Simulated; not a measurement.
# Cl6Rb2Ti, r2SCAN: a self-consistent calculation at fixed positions

Program: an electronic-structure code (development build), plane waves with its own PAW datasets. The cell is a crystal's, with a point defect. It was generated, and needn't be a real material.

## Input

Lengths are in Å, energies in eV and positions fractional. Keys for the starting density, mixing and convergence are left out.

```yaml
crystal:
  lattice:
    - [-0.140463, 4.879795, 4.965135]
    - [4.778683, -0.072046, 4.896718]
    - [4.774626, 4.807321, -0.067989]
  atoms:
    - { symbol: Cl, position: [0.98767, 0.021013, 0.0093] }
    - { symbol: Rb, position: [0.300482, 0.217922, 0.251672] }
    - { symbol: Rb, position: [0.73357, 0.75596, 0.749139] }
    - { symbol: Cl, position: [0.790043, 0.208051, 0.21038] }
    - { symbol: Cl, position: [0.231416, 0.75847, 0.257613] }
    - { symbol: Ti, position: [0.2494, 0.753542, 0.747522] }
    - { symbol: Cl, position: [0.758074, 0.234469, 0.759217] }
    - { symbol: Cl, position: [0.219981, 0.261488, 0.767061] }
    - { symbol: Cl, position: [0.756118, 0.776176, 0.218515] }
kpoints:
  mp_grid: { grid: [3, 3, 3], shift: [0.0, 0.5, 0.5] }
magnetization:
  spin_polarized: false
scf:
  occupations: { method: fermi_dirac }
  lower_state_search: "off"
hamiltonian:
  pseudopotentials: { kind: paw }
  xc: r2scan
basis:
  ecutwfc: 500
```

## Result

- Free energy: -15562.3776 eV per cell, -1729.1531 eV per atom (its zero depends on the PAW datasets)
- Energy extrapolated to zero smearing: -15562.1973 eV per cell
- Valence electrons: 72
- k-points at the start of the run: 14
- Spin: not polarised

Electrons near each atom are the smooth valence density's integral over a sphere (radii in Å: Cl 1.28, Rb 1.40, Ti 1.40). The spheres may overlap, only waves up to 11 Å⁻¹ are summed, and the values aren't ionic charges.

| Atom | Electrons |
|---|---|
| Cl 1 | 6.75 |
| Rb 2 | 7.47 |
| Rb 3 | 7.47 |
| Cl 4 | 6.53 |
| Cl 5 | 6.21 |
| Ti 6 | 10.42 |
| Cl 7 | 6.22 |
| Cl 8 | 6.22 |
| Cl 9 | 6.23 |

Long-wave Fourier components of the smooth valence density, as its integral over the cell times exp(-iG·r), in electrons:

| h k l | d, Å | Re | Im |
|---|---|---|---|
| 1 0 0 | 5.763 | 6.52 | -3.43 |
| 0 1 0 | 5.657 | 10.3 | 3.68 |
| 0 0 1 | 5.648 | 8.52 | 4.02 |
| 1 1 1 | 5.545 | 8.52 | 3.64 |
| 1 1 0 | 4.963 | 7.48 | 1.01 |
| 1 0 1 | 4.878 | 7.58 | 3.17 |
| 0 1 1 | 4.844 | 0.42 | -5.57 |
| 1 0 -1 | 3.516 | 2.18 | 2.00 |
| 1 -1 0 | 3.489 | 1.37 | 2.32 |
| 0 1 -1 | 3.480 | 9.39 | 1.01 |
| 2 1 1 | 3.478 | 8.75 | -2.29 |
| 1 2 1 | 3.420 | 2.08 | -0.98 |
| 1 1 2 | 3.387 | 1.84 | -2.11 |
| 2 1 0 | 3.013 | 5.34 | -4.30 |

This state isn't known to be the ground state.
